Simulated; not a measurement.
# K2As2O8H4, PBE: a self-consistent calculation at fixed positions

Program: an electronic-structure code (development build), plane waves with its own PAW datasets. The cell is disordered. It was generated, and needn't be a real material.

## Input

Lengths are in Å, energies in eV and positions fractional. Keys for the starting density, mixing and convergence are left out.

```yaml
crystal:
  lattice:
    - [6.349563, 0.020937, 0.16702]
    - [1.419931, 5.337017, 0.471438]
    - [1.609857, -0.239895, 6.246291]
  atoms:
    - { symbol: K, position: [0.553158, 0.103331, 0.604902] }
    - { symbol: K, position: [0.289422, 0.707963, 0.246957] }
    - { symbol: As, position: [0.057072, 0.987141, 0.700205] }
    - { symbol: As, position: [0.822, 0.529839, 0.393879] }
    - { symbol: O, position: [0.901279, 0.64831, 0.997682] }
    - { symbol: O, position: [0.723364, 0.410441, 0.035476] }
    - { symbol: O, position: [0.214622, 0.534717, 0.864576] }
    - { symbol: O, position: [0.953956, 0.631446, 0.692293] }
    - { symbol: O, position: [0.120409, 0.344862, 0.536729] }
    - { symbol: O, position: [0.448784, 0.168473, 0.194087] }
    - { symbol: O, position: [0.856263, 0.062819, 0.048194] }
    - { symbol: O, position: [0.643173, 0.913508, 0.004032] }
    - { symbol: H, position: [0.313025, 0.11945, 0.008182] }
    - { symbol: H, position: [0.918146, 0.062277, 0.288616] }
    - { symbol: H, position: [0.127374, 0.050108, 0.975173] }
    - { symbol: H, position: [0.181922, 0.352046, 0.090012] }
kpoints:
  mp_grid: { grid: [3, 4, 3], shift: [0.0, 0.0, 0.0] }
magnetization:
  spin_polarized: false
scf:
  occupations: { method: tetrahedron }
  lower_state_search: "off"
hamiltonian:
  pseudopotentials: { kind: paw }
  xc: pbe
basis:
  ecutwfc: 420
```

## Result

- Free energy: -17359.3563 eV per cell, -1084.9598 eV per atom (its zero depends on the PAW datasets)
- Valence electrons: 100
- k-points at the start of the run: 19
- Spin: not polarised

Electrons near each atom are the smooth valence density's integral over a sphere (radii in Å: K 1.40, As 1.40, O 0.95, H 0.66). The spheres may overlap, only waves up to 11 Å⁻¹ are summed, and the values aren't ionic charges.

| Atom | Electrons |
|---|---|
| K 1 | 7.87 |
| K 2 | 7.88 |
| As 3 | 13.60 |
| As 4 | 13.50 |
| O 5 | 5.24 |
| O 6 | 5.23 |
| O 7 | 5.31 |
| O 8 | 5.32 |
| O 9 | 5.37 |
| O 10 | 5.29 |
| O 11 | 5.29 |
| O 12 | 5.28 |
| H 13 | 0.49 |
| H 14 | 0.49 |
| H 15 | 0.54 |
| H 16 | 0.44 |

Long-wave Fourier components of the smooth valence density, as its integral over the cell times exp(-iG·r), in electrons:

| h k l | d, Å | Re | Im |
|---|---|---|---|
| 0 0 1 | 6.201 | 1.98 | 2.74 |
| 1 0 0 | 5.926 | 19.3 | 8.52 |
| 0 1 0 | 5.345 | -1.97 | 2.15 |
| 1 0 1 | 4.967 | 1.44 | 19.2 |
| 1 1 0 | 4.555 | -8.18 | 4.19 |
| 1 1 1 | 4.161 | -1.49 | 12.5 |
| 0 1 1 | 4.135 | 4.83 | 16.2 |
| 0 1 -1 | 3.968 | 5.59 | -7.63 |
| 1 0 -1 | 3.823 | -12.5 | -10.4 |
| 1 -1 0 | 3.564 | -7.42 | -13.8 |
| 1 1 -1 | 3.321 | 13.8 | 6.46 |
| 1 -1 1 | 3.274 | -0.30 | 17.9 |
| 0 0 2 | 3.101 | 3.97 | -9.14 |
| 1 0 2 | 3.092 | -4.76 | 21.7 |

This state isn't known to be the ground state.
